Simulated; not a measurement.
# Cu2Si2Sr, PBE: a self-consistent calculation at fixed positions

Program: an electronic-structure code (development build), plane waves with its own PAW datasets. The cell matches entry 7222656 of the Crystallography Open Database, at 1.037 times its volume per atom.

## Input

Lengths are in Å, energies in eV and positions fractional. Keys for the starting density, mixing and convergence are left out.

```yaml
crystal:
  lattice:
    - [0.0, 4.251286, 0.0]
    - [4.251286, 0.0, 0.0]
    - [2.125643, 2.125643, -5.061055]
  atoms:
    - { symbol: Cu, position: [0.75, 0.25, 0.5] }
    - { symbol: Cu, position: [0.25, 0.75, 0.5] }
    - { symbol: Si, position: [0.379, 0.379, 0.242] }
    - { symbol: Si, position: [0.621, 0.621, 0.758] }
    - { symbol: Sr, position: [0.0, 0.0, 0.0] }
kpoints:
  mp_grid: { grid: [5, 5, 4], shift: [0.5, 0.5, 0.5] }
magnetization:
  spin_polarized: false
scf:
  occupations: { method: fermi_dirac }
  lower_state_search: "off"
hamiltonian:
  pseudopotentials: { kind: paw }
  xc: pbe
basis:
  ecutwfc: 420
```

## Result

- Free energy: -18067.9661 eV per cell, -3613.5932 eV per atom (its zero depends on the PAW datasets)
- Energy extrapolated to zero smearing: -18067.9369 eV per cell
- Valence electrons: 56
- k-points at the start of the run: 30
- Spin: not polarised

Electrons near each atom are the smooth valence density's integral over a sphere (radii in Å: Cu 1.40, Si 1.40, Sr 1.40). The spheres may overlap, only waves up to 11 Å⁻¹ are summed, and the values aren't ionic charges.

| Atom | Electrons |
|---|---|
| Cu 1 | 18.62 |
| Cu 2 | 18.62 |
| Si 3 | 3.40 |
| Si 4 | 3.40 |
| Sr 5 | 8.09 |

Long-wave Fourier components of the smooth valence density, as its integral over the cell times exp(-iG·r), in electrons:

| h k l | d, Å | Re | Im |
|---|---|---|---|
| 0 0 1 | 5.061 | -26.7 | 0.00 |
| 0 1 0 | 3.920 | 3.29 | 0.00 |
| 0 1 1 | 3.920 | 3.29 | 0.00 |
| 1 0 0 | 3.920 | 3.29 | 0.00 |
| 1 0 1 | 3.920 | 3.29 | 0.00 |
| 1 1 1 | 3.006 | -22.4 | 0.00 |
| 1 -1 0 | 3.006 | -22.4 | 0.00 |
| 0 1 2 | 2.643 | 4.77 | 0.00 |
| 0 1 -1 | 2.643 | 4.77 | 0.00 |
| 1 0 2 | 2.643 | 4.77 | 0.00 |
| 1 0 -1 | 2.643 | 4.77 | 0.00 |
| 1 1 0 | 2.585 | 30.8 | 0.00 |
| 1 1 2 | 2.585 | 30.8 | 0.00 |
| 1 -1 1 | 2.585 | 30.8 | 0.00 |

This state isn't known to be the ground state.
